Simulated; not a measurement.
# O3TiLa, PBEsol: a self-consistent calculation at fixed positions

Program: an electronic-structure code (development build), plane waves with its own PAW datasets. The cell matches entry 4124868 of the Crystallography Open Database, at 1.036 times its volume per atom.

## Input

Lengths are in Å, energies in eV and positions fractional. Keys for the starting density, mixing and convergence are left out.

```yaml
crystal:
  lattice:
    - [3.96701689, 0.0, 0.0]
    - [0.0, 3.96701689, 0.0]
    - [0.0, 0.0, 3.96701689]
  atoms:
    - { symbol: O, position: [0.5, 0.5, 0.0] }
    - { symbol: O, position: [0.0, 0.5, 0.5] }
    - { symbol: O, position: [0.5, 0.0, 0.5] }
    - { symbol: Ti, position: [0.5, 0.5, 0.5] }
    - { symbol: La, position: [0.0, 0.0, 0.0] }
kpoints:
  mp_grid: { grid: [5, 5, 5], shift: [0.5, 0.5, 0.5] }
magnetization:
  spin_polarized: false
scf:
  occupations: { method: fermi_dirac }
  lower_state_search: "off"
hamiltonian:
  pseudopotentials: { kind: paw }
  xc: pbesol
basis:
  ecutwfc: 420
```

## Result

- Free energy: -10326.4818 eV per cell, -2065.2964 eV per atom (its zero depends on the PAW datasets)
- Energy extrapolated to zero smearing: -10326.4607 eV per cell
- Valence electrons: 41
- k-points at the start of the run: 10
- Spin: not polarised

Electrons near each atom are the smooth valence density's integral over a sphere (radii in Å: O 0.95, Ti 1.40, La 1.40). The spheres may overlap, only waves up to 11 Å⁻¹ are summed, and the values aren't ionic charges.

| Atom | Electrons |
|---|---|
| O 1 | 5.69 |
| O 2 | 5.69 |
| O 3 | 5.69 |
| Ti 4 | 12.02 |
| La 5 | 8.11 |

Long-wave Fourier components of the smooth valence density, as its integral over the cell times exp(-iG·r), in electrons:

| h k l | d, Å | Re | Im |
|---|---|---|---|
| 0 0 1 | 3.967 | -8.00 | 0.00 |
| 0 1 0 | 3.967 | -8.00 | 0.00 |
| 1 0 0 | 3.967 | -8.00 | 0.00 |
| 0 1 1 | 2.805 | 6.14 | 0.00 |
| 0 1 -1 | 2.805 | 6.14 | 0.00 |
| 1 0 1 | 2.805 | 6.14 | 0.00 |
| 1 0 -1 | 2.805 | 6.14 | 0.00 |
| 1 1 0 | 2.805 | 6.14 | 0.00 |
| 1 -1 0 | 2.805 | 6.14 | 0.00 |
| 1 1 1 | 2.290 | 7.33 | 0.00 |
| 1 1 -1 | 2.290 | 7.33 | 0.00 |
| 1 -1 1 | 2.290 | 7.33 | 0.00 |
| 1 -1 -1 | 2.290 | 7.33 | 0.00 |
| 0 0 2 | 1.984 | 15.0 | 0.00 |

This state isn't known to be the ground state.
